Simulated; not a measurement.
# Er2As4Cu2, PBE: a self-consistent calculation at fixed positions

Program: an electronic-structure code (development build), plane waves with its own PAW datasets. The cell is strained, with displaced atoms. It was generated, and needn't be a real material.

## Input

Lengths are in Å, energies in eV and positions fractional. Keys for the starting density, mixing and convergence are left out.

```yaml
crystal:
  lattice:
    - [3.803177, 0.113503, 0.018249]
    - [0.113503, 3.899856, 0.006017]
    - [0.046281, 0.01526, 9.643536]
  atoms:
    - { symbol: Er, position: [0.256587, 0.283638, 0.258962] }
    - { symbol: Er, position: [0.78256, 0.709598, 0.769971] }
    - { symbol: As, position: [0.756589, 0.229558, 0.992755] }
    - { symbol: As, position: [0.234998, 0.713503, 0.003449] }
    - { symbol: As, position: [0.759577, 0.815667, 0.340905] }
    - { symbol: As, position: [0.213876, 0.228989, 0.660097] }
    - { symbol: Cu, position: [0.789007, 0.247138, 0.489583] }
    - { symbol: Cu, position: [0.244513, 0.693563, 0.483143] }
kpoints:
  mp_grid: { grid: [5, 5, 2], shift: [0.0, 0.5, 0.5] }
magnetization:
  spin_polarized: false
scf:
  occupations: { method: fermi_dirac }
  lower_state_search: "off"
hamiltonian:
  pseudopotentials: { kind: paw }
  xc: pbe
basis:
  ecutwfc: 420
```

## Result

- Free energy: -56851.6304 eV per cell, -7106.4538 eV per atom (its zero depends on the PAW datasets)
- Energy extrapolated to zero smearing: -56851.1108 eV per cell
- Valence electrons: 142
- k-points at the start of the run: 25
- Spin: not polarised

Electrons near each atom are the smooth valence density's integral over a sphere (radii in Å: Er 1.40, As 1.40, Cu 1.40). The spheres may overlap, only waves up to 11 Å⁻¹ are summed, and the values aren't ionic charges.

| Atom | Electrons |
|---|---|
| Er 1 | 20.16 |
| Er 2 | 20.14 |
| As 3 | 14.08 |
| As 4 | 14.07 |
| As 5 | 14.52 |
| As 6 | 14.31 |
| Cu 7 | 19.01 |
| Cu 8 | 18.91 |

Long-wave Fourier components of the smooth valence density, as the integral over the cell of the density times exp(-iG·r), in electrons:

| h k l | d, Å | Re | Im |
|---|---|---|---|
| 0 0 1 | 9.643 | -22.1 | -2.90 |
| 0 0 2 | 4.822 | 12.0 | 13.1 |
| 0 1 0 | 3.895 | -8.00 | -2.25 |
| 1 0 0 | 3.798 | 12.0 | -0.49 |
| 0 1 1 | 3.615 | -11.5 | 1.60 |
| 0 1 -1 | 3.608 | 12.4 | 6.64 |
| 1 0 1 | 3.545 | -18.5 | 8.30 |
| 1 0 -1 | 3.523 | 10.3 | -2.04 |
| 0 0 3 | 3.214 | 9.65 | -6.25 |
| 0 1 2 | 3.034 | -20.4 | 0.11 |
| 0 1 -2 | 3.026 | 17.7 | -0.72 |
| 1 0 2 | 2.997 | -18.2 | 0.18 |
| 1 0 -2 | 2.970 | 21.7 | 0.70 |
| 1 1 0 | 2.803 | 0.57 | 9.91 |

This state isn't known to be the ground state. Spin polarisation was switched off, and a magnetic state may lie much lower.
